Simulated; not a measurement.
# SnTiCo2, PBEsol: a self-consistent calculation at fixed positions

Program: an electronic-structure code (development build), plane waves with its own PAW datasets. The cell is strained, with displaced atoms. It was generated, and needn't be a real material.

## Input

Lengths are in Å, energies in eV and positions fractional. Keys for the starting density, mixing and convergence are left out.

```yaml
crystal:
  lattice:
    - [-0.05307, 2.886834, 2.864721]
    - [3.043624, -0.072775, 2.884426]
    - [3.13216, 2.995076, -0.161311]
  atoms:
    - { symbol: Sn, position: [0.936527, 0.021717, 0.991207] }
    - { symbol: Ti, position: [0.531609, 0.491425, 0.496187] }
    - { symbol: Co, position: [0.23842, 0.228854, 0.268951] }
    - { symbol: Co, position: [0.746426, 0.810983, 0.768134] }
kpoints:
  mp_grid: { grid: [5, 5, 5], shift: [0.5, 0.5, 0.5] }
magnetization:
  spin_polarized: false
scf:
  occupations: { method: fermi_dirac, width: 0.0115 }
  lower_state_search: "off"
hamiltonian:
  pseudopotentials: { kind: paw }
  xc: pbesol
basis:
  ecutwfc: 420
```

## Result

- Free energy: -18609.6168 eV per cell, -4652.4042 eV per atom (its zero depends on the PAW datasets)
- Energy extrapolated to zero smearing: -18609.6161 eV per cell
- Valence electrons: 60
- k-points at the start of the run: 63
- Spin: not polarised

Electrons near each atom are the smooth valence density's integral over a sphere (radii in Å: Sn 1.40, Ti 1.40, Co 1.39). The spheres may overlap, only waves up to 11 Å⁻¹ are summed, and the values aren't ionic charges.

| Atom | Electrons |
|---|---|
| Sn 1 | 12.90 |
| Ti 2 | 11.18 |
| Co 3 | 17.00 |
| Co 4 | 17.24 |

Long-wave Fourier components of the smooth valence density, as the integral over the cell of the density times exp(-iG·r), in electrons:

| h k l | d, Å | Re | Im |
|---|---|---|---|
| 0 0 1 | 3.619 | 1.01 | 0.33 |
| 0 1 0 | 3.483 | 7.90 | -2.56 |
| 1 0 0 | 3.444 | 1.17 | 5.21 |
| 1 1 1 | 3.365 | -6.73 | 5.21 |
| 0 1 1 | 3.112 | -8.31 | 5.93 |
| 1 0 1 | 2.973 | -10.7 | 4.06 |
| 1 1 0 | 2.949 | -9.13 | 2.95 |
| 1 0 -1 | 2.192 | 31.1 | 4.16 |
| 0 1 -1 | 2.160 | 30.6 | -1.12 |
| 1 1 2 | 2.160 | 29.2 | -4.45 |
| 1 -1 0 | 2.139 | 29.2 | 4.99 |
| 1 2 1 | 2.093 | 26.6 | -4.71 |
| 2 1 1 | 2.033 | 26.9 | -0.80 |
| 0 1 2 | 1.901 | -3.97 | 1.02 |

This state isn't known to be the ground state. Spin polarisation was switched off, and a magnetic state may lie much lower.
